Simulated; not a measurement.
# Na5SCoO2, PBE: a self-consistent calculation at fixed positions

Program: an electronic-structure code (development build), plane waves with its own PAW datasets. The cell is strained, with displaced atoms. It was generated, and needn't be a real material.

## Input

Lengths are in Å, energies in eV and positions fractional. Keys for the starting density, mixing and convergence are left out.

```yaml
crystal:
  lattice:
    - [4.539383, 0.104303, 0.038234]
    - [0.104303, 4.598605, 0.035543]
    - [0.066988, 0.062274, 7.943619]
  atoms:
    - { symbol: Na, position: [0.027922, 0.027545, 0.501497] }
    - { symbol: S, position: [0.520816, 0.503426, 0.506978] }
    - { symbol: Na, position: [0.010692, 0.51632, 0.242068] }
    - { symbol: Na, position: [0.511379, 0.933252, 0.254711] }
    - { symbol: Na, position: [0.018654, 0.55128, 0.730529] }
    - { symbol: Na, position: [0.499898, 0.031057, 0.767354] }
    - { symbol: Co, position: [0.015626, 0.983628, 0.022074] }
    - { symbol: O, position: [0.005417, 0.984962, 0.219857] }
    - { symbol: O, position: [0.002498, 0.972682, 0.763398] }
kpoints:
  mp_grid: { grid: [4, 4, 3], shift: [0.5, 0.0, 0.0] }
magnetization:
  spin_polarized: false
scf:
  occupations: { method: fermi_dirac }
  lower_state_search: "off"
hamiltonian:
  pseudopotentials: { kind: paw }
  xc: pbe
basis:
  ecutwfc: 420
```

## Result

- Free energy: -14597.6161 eV per cell, -1621.9573 eV per atom (its zero depends on the PAW datasets)
- Energy extrapolated to zero smearing: -14597.4660 eV per cell
- Valence electrons: 80
- k-points at the start of the run: 24
- Spin: not polarised

Electrons near each atom are the smooth valence density's integral over a sphere (radii in Å: Na 1.40, S 1.32, Co 1.39, O 0.95). The spheres may overlap, only waves up to 11 Å⁻¹ are summed, and the values aren't ionic charges.

| Atom | Electrons |
|---|---|
| Na 1 | 8.50 |
| S 2 | 5.26 |
| Na 3 | 8.42 |
| Na 4 | 8.40 |
| Na 5 | 8.60 |
| Na 6 | 8.39 |
| Co 7 | 17.58 |
| O 8 | 5.86 |
| O 9 | 5.63 |

Long-wave Fourier components of the smooth valence density, as its integral over the cell times exp(-iG·r), in electrons:

| h k l | d, Å | Re | Im |
|---|---|---|---|
| 0 0 1 | 7.942 | 3.72 | -1.83 |
| 0 1 0 | 4.595 | 28.2 | 6.60 |
| 1 0 0 | 4.535 | 28.6 | -3.32 |
| 0 1 1 | 4.003 | 15.8 | 1.22 |
| 0 0 2 | 3.971 | -14.0 | -5.93 |
| 1 0 1 | 3.966 | 11.5 | -2.51 |
| 0 1 -1 | 3.951 | 10.5 | 3.38 |
| 1 0 -1 | 3.911 | 10.2 | 1.32 |
| 1 1 0 | 3.304 | 5.89 | 1.36 |
| 1 -1 0 | 3.157 | 5.33 | -4.12 |
| 1 1 1 | 3.075 | -1.16 | 1.62 |
| 0 1 2 | 3.027 | 8.56 | -5.52 |
| 1 1 -1 | 3.026 | 10.2 | 3.97 |
| 1 0 2 | 3.012 | 6.64 | -9.46 |

This state isn't known to be the ground state.
